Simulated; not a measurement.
# Au, PBE: a self-consistent calculation at fixed positions

Program: an electronic-structure code (development build), plane waves with its own PAW datasets. The system is an isolated atom, molecule or cluster in a periodic box.

## Input

Lengths are in Å, energies in eV and positions fractional. Keys for the starting density, mixing and convergence are left out.

```yaml
crystal:
  lattice:
    - [6.077139, 0.0, 0.0]
    - [0.0, 7.223533, 0.0]
    - [0.0, 0.0, 8.248342]
  atoms:
    - { symbol: Au, position: [0.286392, 0.380233, 0.685921] }
kpoints:
  mp_grid: { grid: [1, 1, 1], shift: [0.0, 0.0, 0.0] }
magnetization:
  spin_polarized: false
scf:
  occupations: { method: fermi_dirac }
  lower_state_search: "off"
hamiltonian:
  pseudopotentials: { kind: paw }
  xc: pbe
basis:
  ecutwfc: 420
```

## Result

- Free energy: -13146.3295 eV per cell, -13146.3295 eV per atom (its zero depends on the PAW datasets)
- Energy extrapolated to zero smearing: -13146.2601 eV per cell
- Valence electrons: 19
- k-points at the start of the run: 1
- Spin: not polarised

Electrons near each atom are the smooth valence density's integral over a sphere (radii in Å: Au 1.40). The spheres may overlap, only waves up to 11 Å⁻¹ are summed, and the values aren't ionic charges.

| Atom | Electrons |
|---|---|
| Au 1 | 17.54 |

Long-wave Fourier components of the smooth valence density, as its integral over the cell times exp(-iG·r), in electrons:

| h k l | d, Å | Re | Im |
|---|---|---|---|
| 0 0 1 | 8.248 | -6.93 | 16.3 |
| 0 1 0 | 7.223 | -12.6 | -11.8 |
| 1 0 0 | 6.077 | -3.78 | -16.3 |
| 0 1 1 | 5.434 | 14.8 | -6.55 |
| 0 1 -1 | 5.434 | -5.56 | 15.2 |
| 1 0 1 | 4.893 | 15.4 | 2.71 |
| 1 0 -1 | 4.893 | -12.6 | 9.23 |
| 1 1 0 | 4.650 | -7.67 | 13.3 |
| 1 -1 0 | 4.650 | 12.7 | 8.53 |
| 0 0 2 | 4.124 | -10.1 | -10.5 |
| 1 1 1 | 4.051 | -8.66 | -11.5 |
| 1 1 -1 | 4.051 | 14.3 | 1.74 |
| 1 -1 1 | 4.051 | -12.1 | 7.88 |
| 1 -1 -1 | 4.051 | 2.68 | -14.2 |

This state isn't known to be the ground state.
